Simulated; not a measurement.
# ZrI2, PBE: a self-consistent calculation at fixed positions

Program: an electronic-structure code (development build), plane waves with its own PAW datasets. The system is an isolated atom, molecule or cluster in a periodic box.

## Input

Lengths are in Å, energies in eV and positions fractional. Keys for the starting density, mixing and convergence are left out.

```yaml
crystal:
  lattice:
    - [11.621079, 0.0, 0.0]
    - [0.0, 11.149872, 0.0]
    - [0.0, 0.0, 16.155728]
  atoms:
    - { symbol: Zr, position: [0.506456566, 0.497371547, 0.498714701] }
    - { symbol: I, position: [0.433866393, 0.547797889, 0.312087198] }
    - { symbol: I, position: [0.566133607, 0.452202111, 0.687912802] }
kpoints:
  mp_grid: { grid: [1, 1, 1], shift: [0.0, 0.0, 0.0] }
magnetization:
  spin_polarized: false
scf:
  occupations: { method: cold, width: 0.0106 }
  lower_state_search: "off"
hamiltonian:
  pseudopotentials: { kind: paw }
  xc: pbe
basis:
  ecutwfc: 420
```

## Result

- Free energy: -19206.6270 eV per cell, -6402.2090 eV per atom (its zero depends on the PAW datasets)
- Energy extrapolated to zero smearing: -19206.6250 eV per cell
- Valence electrons: 46
- k-points at the start of the run: 1
- Spin: not polarised

Electrons near each atom are the smooth valence density's integral over a sphere (radii in Å: Zr 1.40, I 1.40). The spheres may overlap, only waves up to 11 Å⁻¹ are summed, and the values aren't ionic charges.

| Atom | Electrons |
|---|---|
| Zr 1 | 9.56 |
| I 2 | 15.01 |
| I 3 | 15.01 |

Long-wave Fourier components of the smooth valence density, as its integral over the cell times exp(-iG·r), in electrons:

| h k l | d, Å | Re | Im |
|---|---|---|---|
| 0 0 1 | 16.156 | -24.1 | -0.09 |
| 1 0 0 | 11.621 | -41.0 | 0.44 |
| 0 1 0 | 11.150 | -42.2 | -0.18 |
| 1 0 1 | 9.434 | 9.82 | -0.34 |
| 1 0 -1 | 9.434 | 33.9 | -0.51 |
| 0 1 1 | 9.177 | 31.0 | 0.26 |
| 0 1 -1 | 9.177 | 13.5 | 0.09 |
| 0 0 2 | 8.078 | -12.2 | 0.16 |
| 1 1 0 | 8.046 | 41.5 | -0.25 |
| 1 -1 0 | 8.046 | 34.0 | -0.58 |
| 1 1 1 | 7.202 | -18.4 | 0.16 |
| 1 1 -1 | 7.202 | -24.9 | 0.32 |
| 1 -1 1 | 7.202 | -0.15 | 0.48 |
| 1 -1 -1 | 7.202 | -37.5 | 0.65 |

This state isn't known to be the ground state.
